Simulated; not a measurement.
# KMgSn3, r2SCAN: a self-consistent calculation at fixed positions

Program: an electronic-structure code (development build), plane waves with its own PAW datasets. The cell is a known structure type with other elements put in, then strained and with its atoms displaced. It was generated, and needn't be a real material.

## Input

Lengths are in Å, energies in eV and positions fractional. Keys for the starting density, mixing and convergence are left out.

```yaml
crystal:
  lattice:
    - [4.656541, 0.023317, -0.026]
    - [0.023317, 4.53776, 0.066158]
    - [-0.026, 0.066158, 4.518637]
  atoms:
    - { symbol: K, position: [0.492987, 0.497454, 0.483826] }
    - { symbol: Mg, position: [0.984557, 0.99278, 0.003718] }
    - { symbol: Sn, position: [0.494715, 0.995058, 0.003046] }
    - { symbol: Sn, position: [0.007649, 0.491219, 0.992809] }
    - { symbol: Sn, position: [0.003825, 0.989164, 0.489733] }
kpoints:
  mp_grid: { grid: [4, 4, 4], shift: [0.5, 0.0, 0.5] }
magnetization:
  spin_polarized: false
scf:
  occupations: { method: fermi_dirac }
  lower_state_search: "off"
hamiltonian:
  pseudopotentials: { kind: paw }
  xc: r2scan
basis:
  ecutwfc: 500
```

## Result

- Free energy: -21577.0653 eV per cell, -4315.4131 eV per atom (its zero depends on the PAW datasets)
- Energy extrapolated to zero smearing: -21577.0420 eV per cell
- Valence electrons: 61
- k-points at the start of the run: 32
- Spin: not polarised

Electrons near each atom are the smooth valence density's integral over a sphere (radii in Å: K 1.40, Mg 1.40, Sn 1.40). The spheres may overlap, only waves up to 11 Å⁻¹ are summed, and the values aren't ionic charges.

| Atom | Electrons |
|---|---|
| K 1 | 8.06 |
| Mg 2 | 10.77 |
| Sn 3 | 12.59 |
| Sn 4 | 12.61 |
| Sn 5 | 12.65 |

Long-wave Fourier components of the smooth valence density, as its integral over the cell times exp(-iG·r), in electrons:

| h k l | d, Å | Re | Im |
|---|---|---|---|
| 1 0 0 | 4.656 | 12.5 | -0.61 |
| 0 1 0 | 4.536 | 12.4 | 0.75 |
| 0 0 1 | 4.517 | 12.5 | -1.29 |
| 1 1 0 | 3.266 | 4.01 | 1.14 |
| 1 0 -1 | 3.261 | 3.99 | 0.09 |
| 0 1 1 | 3.249 | 4.16 | -1.14 |
| 1 -1 0 | 3.232 | 4.07 | 0.61 |
| 1 0 1 | 3.224 | 3.96 | 0.81 |
| 0 1 -1 | 3.155 | 3.97 | 0.38 |
| 1 -1 -1 | 2.665 | -19.5 | 2.90 |
| 1 1 1 | 2.663 | -19.5 | -1.42 |
| 1 1 -1 | 2.631 | -19.4 | 1.11 |
| 1 -1 1 | 2.593 | -18.9 | 0.36 |
| 2 0 0 | 2.328 | 28.6 | 1.03 |

This state isn't known to be the ground state.
